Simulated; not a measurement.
# BaHBGa, r2SCAN: a self-consistent calculation at fixed positions

Program: an electronic-structure code (development build), plane waves with its own PAW datasets. The cell is a known structure type with other elements put in, at an estimated volume. It was generated, and needn't be a real material.

## Input

Lengths are in Å, energies in eV and positions fractional. Keys for the starting density, mixing and convergence are left out.

```yaml
crystal:
  lattice:
    - [4.098878, 0.0, 0.0]
    - [-2.049439, 3.549734, 0.0]
    - [0.0, 0.0, 5.022043]
  atoms:
    - { symbol: Ba, position: [0.0, 0.0, 0.0] }
    - { symbol: H, position: [0.6667, 0.3333, 0.8759] }
    - { symbol: B, position: [0.3333, 0.6667, 0.4555] }
    - { symbol: Ga, position: [0.6667, 0.3333, 0.5423] }
kpoints:
  mp_grid: { grid: [5, 5, 4], shift: [0.0, 0.0, 0.0] }
magnetization:
  spin_polarized: false
scf:
  occupations: { method: fermi_dirac }
  lower_state_search: "off"
hamiltonian:
  pseudopotentials: { kind: paw }
  xc: r2scan
basis:
  ecutwfc: 500
```

## Result

- Free energy: -9926.9377 eV per cell, -2481.7344 eV per atom (its zero depends on the PAW datasets)
- Energy extrapolated to zero smearing: -9926.8732 eV per cell
- Valence electrons: 27
- k-points at the start of the run: 33
- Spin: not polarised

Electrons near each atom are the smooth valence density's integral over a sphere (radii in Å: Ba 1.40, H 0.66, B 1.15, Ga 1.40). The spheres may overlap, only waves up to 11 Å⁻¹ are summed, and the values aren't ionic charges.

| Atom | Electrons |
|---|---|
| Ba 1 | 7.43 |
| H 2 | 0.72 |
| B 3 | 2.35 |
| Ga 4 | 12.09 |

Long-wave Fourier components of the smooth valence density, as its integral over the cell times exp(-iG·r), in electrons:

| h k l | d, Å | Re | Im |
|---|---|---|---|
| 0 0 1 | 5.022 | -5.96 | 2.89 |
| 1 0 0 | 3.550 | -1.73 | 7.76 |
| 0 1 0 | 3.550 | -1.73 | -7.76 |
| 1 -1 0 | 3.550 | -1.73 | -7.75 |
| 0 1 1 | 2.899 | 10.6 | 4.69 |
| 0 1 -1 | 2.899 | 5.04 | 7.18 |
| 1 0 1 | 2.899 | 5.04 | -7.18 |
| 1 0 -1 | 2.899 | 10.6 | -4.69 |
| 1 -1 1 | 2.899 | 10.6 | 4.69 |
| 1 -1 -1 | 2.899 | 5.04 | 7.18 |
| 0 0 2 | 2.511 | 10.0 | -2.95 |
| 0 1 2 | 2.050 | -4.93 | -3.58 |
| 0 1 -2 | 2.050 | 0.74 | -6.42 |
| 1 0 2 | 2.050 | 0.74 | 6.42 |

This state isn't known to be the ground state.
